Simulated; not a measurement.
# Ni2F4O4Na2Tl2, PBE: a self-consistent calculation at fixed positions

Program: an electronic-structure code (development build), plane waves with its own PAW datasets. The cell is a stack of two films. It was generated, and needn't be a real material.

## Input

Lengths are in Å, energies in eV and positions fractional. Keys for the starting density, mixing and convergence are left out.

```yaml
crystal:
  lattice:
    - [3.227933, 0.030278, 0.040848]
    - [0.049318, 5.196277, -0.027836]
    - [0.13936, -0.058301, 10.981439]
  atoms:
    - { symbol: Ni, position: [0.433827, 0.062975, 0.151046] }
    - { symbol: Ni, position: [0.957254, 0.585762, 0.327732] }
    - { symbol: F, position: [0.453688, 0.401522, 0.250265] }
    - { symbol: F, position: [0.982124, 0.295242, 0.057955] }
    - { symbol: F, position: [0.439145, 0.788491, 0.032138] }
    - { symbol: F, position: [0.935109, 0.888427, 0.215115] }
    - { symbol: O, position: [0.716368, 0.223755, 0.453277] }
    - { symbol: O, position: [0.175475, 0.376642, 0.743956] }
    - { symbol: O, position: [0.145207, 0.677833, 0.445747] }
    - { symbol: O, position: [0.66627, 0.85276, 0.74168] }
    - { symbol: Na, position: [0.129945, 0.999479, 0.584435] }
    - { symbol: Na, position: [0.701253, 0.191675, 0.887616] }
    - { symbol: Tl, position: [0.662911, 0.544289, 0.600886] }
    - { symbol: Tl, position: [0.183155, 0.690296, 0.894259] }
kpoints:
  mp_grid: { grid: [6, 4, 2], shift: [0.5, 0.0, 0.5] }
magnetization:
  spin_polarized: false
scf:
  occupations: { method: fermi_dirac, width: 0.0643 }
  lower_state_search: "off"
hamiltonian:
  pseudopotentials: { kind: paw }
  xc: pbe
basis:
  ecutwfc: 420
```

## Result

- Free energy: -43032.4655 eV per cell, -3073.7475 eV per atom (its zero depends on the PAW datasets)
- Energy extrapolated to zero smearing: -43032.3793 eV per cell
- Valence electrons: 132
- k-points at the start of the run: 24
- Spin: not polarised

Electrons near each atom are the smooth valence density's integral over a sphere (radii in Å: Ni 1.38, F 0.96, O 0.95, Na 1.40, Tl 1.40). The spheres may overlap, only waves up to 11 Å⁻¹ are summed, and the values aren't ionic charges.

| Atom | Electrons |
|---|---|
| Ni 1 | 17.58 |
| Ni 2 | 18.67 |
| F 3 | 6.68 |
| F 4 | 6.66 |
| F 5 | 6.84 |
| F 6 | 6.70 |
| O 7 | 5.37 |
| O 8 | 5.52 |
| O 9 | 5.83 |
| O 10 | 5.53 |
| Na 11 | 8.48 |
| Na 12 | 8.47 |
| Tl 13 | 11.29 |
| Tl 14 | 11.66 |

Long-wave Fourier components of the smooth valence density, as its integral over the cell times exp(-iG·r), in electrons:

| h k l | d, Å | Re | Im |
|---|---|---|---|
| 0 0 1 | 10.978 | 3.71 | -14.2 |
| 0 0 2 | 5.489 | -7.38 | -4.94 |
| 0 1 0 | 5.195 | -4.45 | 7.24 |
| 0 1 -1 | 4.716 | 18.5 | -4.91 |
| 0 1 1 | 4.676 | 15.6 | -7.33 |
| 0 1 -2 | 3.794 | 14.0 | 23.7 |
| 0 1 2 | 3.753 | -6.37 | -25.7 |
| 0 0 3 | 3.659 | -4.22 | 9.41 |
| 1 0 0 | 3.227 | 4.30 | -0.96 |
| 1 0 1 | 3.117 | -16.2 | -9.86 |
| 1 0 -1 | 3.075 | -12.0 | -5.34 |
| 0 1 -3 | 3.007 | -21.7 | 17.3 |
| 0 1 3 | 2.976 | -32.4 | 10.1 |
| 1 0 2 | 2.813 | -6.70 | 17.3 |

This state isn't known to be the ground state.
